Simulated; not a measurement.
# Y2Ge2Al2, a composed functional: a self-consistent calculation at fixed positions

Program: an electronic-structure code (development build), plane waves with its own PAW datasets. The cell is a known structure type with other elements put in, at an estimated volume. It was generated, and needn't be a real material.

## Input

Lengths are in Å, energies in eV and positions fractional. Keys for the starting density, mixing and convergence are left out.

```yaml
crystal:
  lattice:
    - [4.368418, 0.0, 0.0]
    - [0.0, 4.368418, 0.0]
    - [0.0, 0.0, 7.791604]
  atoms:
    - { symbol: "Y", position: [0.25, 0.25, 0.618] }
    - { symbol: "Y", position: [0.75, 0.75, 0.382] }
    - { symbol: Ge, position: [0.25, 0.25, 0.217] }
    - { symbol: Ge, position: [0.75, 0.75, 0.783] }
    - { symbol: Al, position: [0.75, 0.25, 0.0] }
    - { symbol: Al, position: [0.25, 0.75, 0.0] }
kpoints:
  mp_grid: { grid: [4, 4, 3], shift: [0.5, 0.5, 0.0] }
magnetization:
  spin_polarized: false
scf:
  occupations: { method: fermi_dirac }
  lower_state_search: "off"
hamiltonian:
  pseudopotentials: { kind: paw }
  xc: { exchange: r2scan, correlation: pbe }
basis:
  ecutwfc: 500
```

## Result

- Free energy: -17405.7005 eV per cell, -2900.9501 eV per atom (its zero depends on the PAW datasets)
- Energy extrapolated to zero smearing: -17405.6450 eV per cell
- Valence electrons: 56
- k-points at the start of the run: 6
- Spin: not polarised

Electrons near each atom are the smooth valence density's integral over a sphere (radii in Å: Y 1.40, Ge 1.40, Al 1.40). The spheres may overlap, only waves up to 11 Å⁻¹ are summed, and the values aren't ionic charges.

| Atom | Electrons |
|---|---|
| Y 1 | 8.72 |
| Y 2 | 8.72 |
| Ge 3 | 12.94 |
| Ge 4 | 12.94 |
| Al 5 | 1.82 |
| Al 6 | 1.82 |

Long-wave Fourier components of the smooth valence density, as the integral over the cell of the density times exp(-iG·r), in electrons:

| h k l | d, Å | Re | Im |
|---|---|---|---|
| 0 0 1 | 7.792 | -4.13 | 0.00 |
| 0 0 2 | 3.896 | -16.7 | 0.00 |
| 0 1 1 | 3.810 | -12.7 | 0.00 |
| 0 1 -1 | 3.810 | 12.7 | 0.00 |
| 1 0 1 | 3.810 | -12.7 | 0.00 |
| 1 0 -1 | 3.810 | 12.7 | 0.00 |
| 1 1 0 | 3.089 | -29.2 | 0.00 |
| 1 -1 0 | 3.089 | 29.2 | 0.00 |
| 0 1 2 | 2.908 | -17.6 | 0.00 |
| 0 1 -2 | 2.908 | 17.6 | 0.00 |
| 1 0 2 | 2.908 | -17.6 | 0.00 |
| 1 0 -2 | 2.908 | 17.6 | 0.00 |
| 1 1 1 | 2.872 | 3.93 | 0.00 |
| 1 1 -1 | 2.872 | 3.93 | 0.00 |

This state isn't known to be the ground state.
